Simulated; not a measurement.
# K4Ge2P4, HSE06: a self-consistent calculation at fixed positions

Program: an electronic-structure code (development build), plane waves with its own PAW datasets. The cell is a known structure type with other elements put in, at an estimated volume. It was generated, and needn't be a real material.

## Input

Lengths are in Å, energies in eV and positions fractional. Keys for the starting density, mixing and convergence are left out.

```yaml
crystal:
  lattice:
    - [6.54765, 0.0, 0.0]
    - [3.273825, -6.948859, 0.0]
    - [0.0, 0.0, -5.747269]
  atoms:
    - { symbol: K, position: [0.78674, 0.42652, 0.75] }
    - { symbol: K, position: [0.21326, 0.57348, 0.25] }
    - { symbol: K, position: [0.41364, 0.17272, 0.75] }
    - { symbol: K, position: [0.58636, 0.82728, 0.25] }
    - { symbol: Ge, position: [0.0, 0.0, 0.0] }
    - { symbol: Ge, position: [0.0, 0.0, 0.5] }
    - { symbol: P, position: [0.27219, 0.79576, 0.75] }
    - { symbol: P, position: [0.72781, 0.20424, 0.25] }
    - { symbol: P, position: [0.06795, 0.20424, 0.25] }
    - { symbol: P, position: [0.93205, 0.79576, 0.75] }
kpoints:
  mp_grid: { grid: [2, 2, 2], shift: [0, 0, 0] }
magnetization:
  spin_polarized: false
scf:
  occupations: { method: fermi_dirac }
hamiltonian:
  pseudopotentials: { kind: paw }
  xc: hse06
basis:
  ecutwfc: 420
```

## Result

The hybrid ran on the mesh above. Its free energy and density were then corrected to a 3×3×3 mesh, by adding the change that a PBE run showed between the two meshes.

- Free energy: -17769.8350 eV per cell, -1776.9835 eV per atom (its zero depends on the PAW datasets)
- Valence electrons: 84
- k-points at the start of the run: 6
- Spin: not polarised

Electrons near each atom are the smooth valence density's integral over a sphere (radii in Å: K 1.40, Ge 1.40, P 1.39). The spheres may overlap, only waves up to 11 Å⁻¹ are summed, and the values aren't ionic charges.

| Atom | Electrons |
|---|---|
| K 1 | 7.89 |
| K 2 | 7.89 |
| K 3 | 7.83 |
| K 4 | 7.83 |
| Ge 5 | 13.42 |
| Ge 6 | 13.42 |
| P 7 | 4.75 |
| P 8 | 4.75 |
| P 9 | 4.75 |
| P 10 | 4.75 |

Long-wave Fourier components of the smooth valence density, as its integral over the cell times exp(-iG·r), in electrons:

| h k l | d, Å | Re | Im |
|---|---|---|---|
| 0 1 0 | 6.949 | 23.8 | 0.00 |
| 1 0 0 | 5.923 | 22.0 | 0.00 |
| 1 1 0 | 5.923 | 22.0 | 0.00 |
| 0 1 1 | 4.429 | 5.28 | 0.00 |
| 0 1 -1 | 4.429 | -5.28 | 0.00 |
| 1 0 1 | 4.125 | -2.53 | 0.00 |
| 1 0 -1 | 4.125 | 2.53 | 0.00 |
| 1 1 1 | 4.125 | 2.53 | 0.00 |
| 1 1 -1 | 4.125 | -2.53 | 0.00 |
| 1 2 0 | 3.782 | 12.9 | 0.00 |
| 1 -1 0 | 3.782 | 12.9 | 0.00 |
| 0 2 0 | 3.474 | 13.5 | 0.00 |
| 2 1 0 | 3.274 | 36.6 | 0.00 |
| 1 2 1 | 3.159 | -22.1 | 0.00 |

This state isn't known to be the ground state.
